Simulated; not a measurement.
# S8Mn2Yb4, a composed functional: a self-consistent calculation at fixed positions

Program: an electronic-structure code (development build), plane waves with its own PAW datasets. The cell matches entry 1536474 of the Crystallography Open Database, at 0.962 times its volume per atom.

## Input

Lengths are in Å, energies in eV and positions fractional. Keys for the starting density, mixing and convergence are left out.

```yaml
crystal:
  lattice:
    - [0.0, 5.40456963, 5.40456963]
    - [5.40456963, 0.0, 5.40456963]
    - [5.40456963, 5.40456963, 0.0]
  atoms:
    - { symbol: S, position: [0.375, 0.375, 0.375] }
    - { symbol: S, position: [0.375, 0.875, 0.875] }
    - { symbol: S, position: [0.375, 0.375, 0.875] }
    - { symbol: S, position: [0.875, 0.375, 0.875] }
    - { symbol: S, position: [0.875, 0.375, 0.375] }
    - { symbol: S, position: [0.875, 0.875, 0.875] }
    - { symbol: S, position: [0.375, 0.875, 0.375] }
    - { symbol: S, position: [0.875, 0.875, 0.375] }
    - { symbol: Mn, position: [0.0, 0.0, 0.0] }
    - { symbol: Mn, position: [0.25, 0.25, 0.25] }
    - { symbol: Yb, position: [0.625, 0.625, 0.625] }
    - { symbol: Yb, position: [0.125, 0.625, 0.625] }
    - { symbol: Yb, position: [0.625, 0.625, 0.125] }
    - { symbol: Yb, position: [0.625, 0.125, 0.625] }
kpoints:
  mp_grid: { grid: [3, 3, 3], shift: [0.0, 0.0, 0.0] }
magnetization:
  spin_polarized: false
scf:
  occupations: { method: fermi_dirac }
  lower_state_search: "off"
hamiltonian:
  pseudopotentials: { kind: paw }
  xc: { exchange: { rpbe: 0.2, pbe: 0.8 }, correlation: pbe }
total_charge: 2
basis:
  ecutwfc: 420
```

## Result

- Free energy: -70244.1425 eV per cell, -5017.4387 eV per atom (its zero depends on the PAW datasets)
- Energy extrapolated to zero smearing: -70243.7242 eV per cell
- Valence electrons: 172
- k-points at the start of the run: 4
- Spin: not polarised

Electrons near each atom are the smooth valence density's integral over a sphere (radii in Å: S 1.32, Mn 1.40, Yb 1.40). The spheres may overlap, only waves up to 11 Å⁻¹ are summed, and the values aren't ionic charges.

| Atom | Electrons |
|---|---|
| S 1 | 5.32 |
| S 2 | 5.32 |
| S 3 | 5.32 |
| S 4 | 5.32 |
| S 5 | 5.32 |
| S 6 | 5.32 |
| S 7 | 5.32 |
| S 8 | 5.32 |
| Mn 9 | 14.23 |
| Mn 10 | 14.23 |
| Yb 11 | 22.01 |
| Yb 12 | 22.01 |
| Yb 13 | 22.01 |
| Yb 14 | 22.01 |

Long-wave Fourier components of the smooth valence density, as its integral over the cell times exp(-iG·r), in electrons:

| h k l | d, Å | Re | Im |
|---|---|---|---|
| 1 1 1 | 6.241 | -16.8 | -16.8 |
| 0 0 1 | 6.241 | -16.8 | 16.8 |
| 0 1 0 | 6.241 | -16.8 | 16.8 |
| 1 0 0 | 6.241 | -16.8 | 16.8 |
| 0 1 -1 | 3.822 | 23.0 | 0.00 |
| 1 0 -1 | 3.822 | 23.0 | 0.00 |
| 1 1 2 | 3.822 | 23.0 | 0.00 |
| 1 2 1 | 3.822 | 23.0 | 0.00 |
| 1 -1 0 | 3.822 | 23.0 | 0.00 |
| 2 1 1 | 3.822 | 23.0 | 0.00 |
| 0 1 2 | 3.259 | 35.0 | 35.0 |
| 0 2 1 | 3.259 | 35.0 | 35.0 |
| 1 0 2 | 3.259 | 35.0 | 35.0 |
| 1 2 2 | 3.259 | 35.0 | -35.0 |

This state isn't known to be the ground state.
